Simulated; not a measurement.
# H2O4Pb2, r2SCAN: a self-consistent calculation at fixed positions

Program: an electronic-structure code (development build), plane waves with its own PAW datasets. The cell is a known structure type with other elements put in, at an estimated volume. It was generated, and needn't be a real material.

## Input

Lengths are in Å, energies in eV and positions fractional. Keys for the starting density, mixing and convergence are left out.

```yaml
crystal:
  lattice:
    - [5.546627, 0.0, 0.0]
    - [0.0, 4.808483, 0.0]
    - [0.0, 0.0, 3.448188]
  atoms:
    - { symbol: H, position: [0.52, 0.213, 0.0] }
    - { symbol: H, position: [0.02, 0.787, 0.5] }
    - { symbol: O, position: [0.636, 0.018, 0.0] }
    - { symbol: O, position: [0.136, 0.982, 0.5] }
    - { symbol: O, position: [0.362, 0.478, 0.0] }
    - { symbol: O, position: [0.862, 0.522, 0.5] }
    - { symbol: Pb, position: [0.0, 0.26438, 0.0] }
    - { symbol: Pb, position: [0.5, 0.73562, 0.5] }
kpoints:
  mp_grid: { grid: [3, 4, 5], shift: [0.5, 0.5, 0.5] }
magnetization:
  spin_polarized: false
scf:
  occupations: { method: gaussian, width: 0.2895 }
  lower_state_search: "off"
hamiltonian:
  pseudopotentials: { kind: paw }
  xc: r2scan
basis:
  ecutwfc: 500
```

## Result

- Free energy: -26144.7803 eV per cell, -3268.0975 eV per atom (its zero depends on the PAW datasets)
- Energy extrapolated to zero smearing: -26144.7179 eV per cell
- Valence electrons: 54
- k-points at the start of the run: 12
- Spin: not polarised

Electrons near each atom are the smooth valence density's integral over a sphere (radii in Å: H 0.66, O 0.95, Pb 1.40). The spheres may overlap, only waves up to 11 Å⁻¹ are summed, and the values aren't ionic charges.

| Atom | Electrons |
|---|---|
| H 1 | 0.75 |
| H 2 | 0.75 |
| O 3 | 5.75 |
| O 4 | 5.75 |
| O 5 | 5.67 |
| O 6 | 5.67 |
| Pb 7 | 12.02 |
| Pb 8 | 12.02 |

Long-wave Fourier components of the smooth valence density, as its integral over the cell times exp(-iG·r), in electrons:

| h k l | d, Å | Re | Im |
|---|---|---|---|
| 0 1 0 | 4.809 | -1.55 | 0.00 |
| 1 1 0 | 3.633 | -0.02 | -14.8 |
| 1 -1 0 | 3.633 | 0.02 | 14.8 |
| 1 0 1 | 2.928 | 2.01 | 0.01 |
| 1 0 -1 | 2.928 | 2.01 | 0.01 |
| 0 1 1 | 2.802 | 0.00 | -17.0 |
| 0 1 -1 | 2.802 | 0.00 | -17.0 |
| 2 0 0 | 2.773 | 12.1 | -0.25 |
| 1 1 1 | 2.501 | -1.38 | 11.8 |
| 1 1 -1 | 2.501 | -1.38 | 11.8 |
| 1 -1 1 | 2.501 | -1.38 | 11.8 |
| 1 -1 -1 | 2.501 | -1.38 | 11.8 |
| 0 2 0 | 2.404 | 2.49 | 0.00 |
| 2 1 0 | 2.402 | -0.67 | -14.8 |

This state isn't known to be the ground state.
